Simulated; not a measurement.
# SnF2I2H4, r2SCAN: a self-consistent calculation at fixed positions

Program: an electronic-structure code (development build), plane waves with its own PAW datasets. The cell is a known structure type with other elements put in, at an estimated volume. It was generated, and needn't be a real material.

## Input

Lengths are in Å, energies in eV and positions fractional. Keys for the starting density, mixing and convergence are left out.

```yaml
crystal:
  lattice:
    - [0.0, 4.010868, 0.0]
    - [6.600823, -2.005434, 0.0]
    - [1.685421, 0.0, -5.990881]
  atoms:
    - { symbol: Sn, position: [0.0, 0.0, 0.0] }
    - { symbol: F, position: [0.8812, 0.7624, 0.7537] }
    - { symbol: F, position: [0.1188, 0.2376, 0.2463] }
    - { symbol: I, position: [0.6067, 0.2134, 0.7706] }
    - { symbol: I, position: [0.3933, 0.7866, 0.2294] }
    - { symbol: H, position: [0.61, 0.22, 0.566] }
    - { symbol: H, position: [0.39, 0.78, 0.434] }
    - { symbol: H, position: [0.701, 0.402, 0.7762] }
    - { symbol: H, position: [0.299, 0.598, 0.2238] }
kpoints:
  mp_grid: { grid: [5, 3, 3], shift: [0.5, 0.0, 0.5] }
magnetization:
  spin_polarized: false
scf:
  occupations: { method: fermi_dirac, width: 0.0454 }
  lower_state_search: "off"
hamiltonian:
  pseudopotentials: { kind: paw }
  xc: r2scan
basis:
  ecutwfc: 500
```

## Result

- Free energy: -22753.9758 eV per cell, -2528.2195 eV per atom (its zero depends on the PAW datasets)
- Energy extrapolated to zero smearing: -22753.9691 eV per cell
- Valence electrons: 66
- k-points at the start of the run: 23
- Spin: not polarised

Electrons near each atom are the smooth valence density's integral over a sphere (radii in Å: Sn 1.40, F 0.96, I 1.40, H 0.66). The spheres may overlap, only waves up to 11 Å⁻¹ are summed, and the values aren't ionic charges.

| Atom | Electrons |
|---|---|
| Sn 1 | 12.58 |
| F 2 | 6.65 |
| F 3 | 6.65 |
| I 4 | 16.09 |
| I 5 | 16.09 |
| H 6 | 1.05 |
| H 7 | 1.05 |
| H 8 | 1.06 |
| H 9 | 1.06 |

Long-wave Fourier components of the smooth valence density, as its integral over the cell times exp(-iG·r), in electrons:

| h k l | d, Å | Re | Im |
|---|---|---|---|
| 0 1 0 | 6.354 | 18.8 | 0.00 |
| 0 0 1 | 5.991 | 14.7 | 0.00 |
| 0 1 1 | 5.103 | 26.1 | 0.00 |
| 0 1 -1 | 3.867 | -1.88 | 0.00 |
| 1 0 0 | 3.825 | -1.30 | 0.00 |
| 1 -1 0 | 3.825 | -1.31 | 0.00 |
| 1 0 1 | 3.350 | -15.4 | 0.00 |
| 1 -1 -1 | 3.350 | -15.4 | 0.00 |
| 0 2 1 | 3.187 | 13.7 | 0.00 |
| 0 2 0 | 3.177 | -22.6 | 0.00 |
| 1 0 -1 | 3.111 | 29.2 | 0.00 |
| 1 -1 1 | 3.111 | 29.2 | 0.00 |
| 0 1 2 | 3.046 | 8.02 | 0.00 |
| 0 0 2 | 2.995 | -22.9 | 0.00 |

This state isn't known to be the ground state.
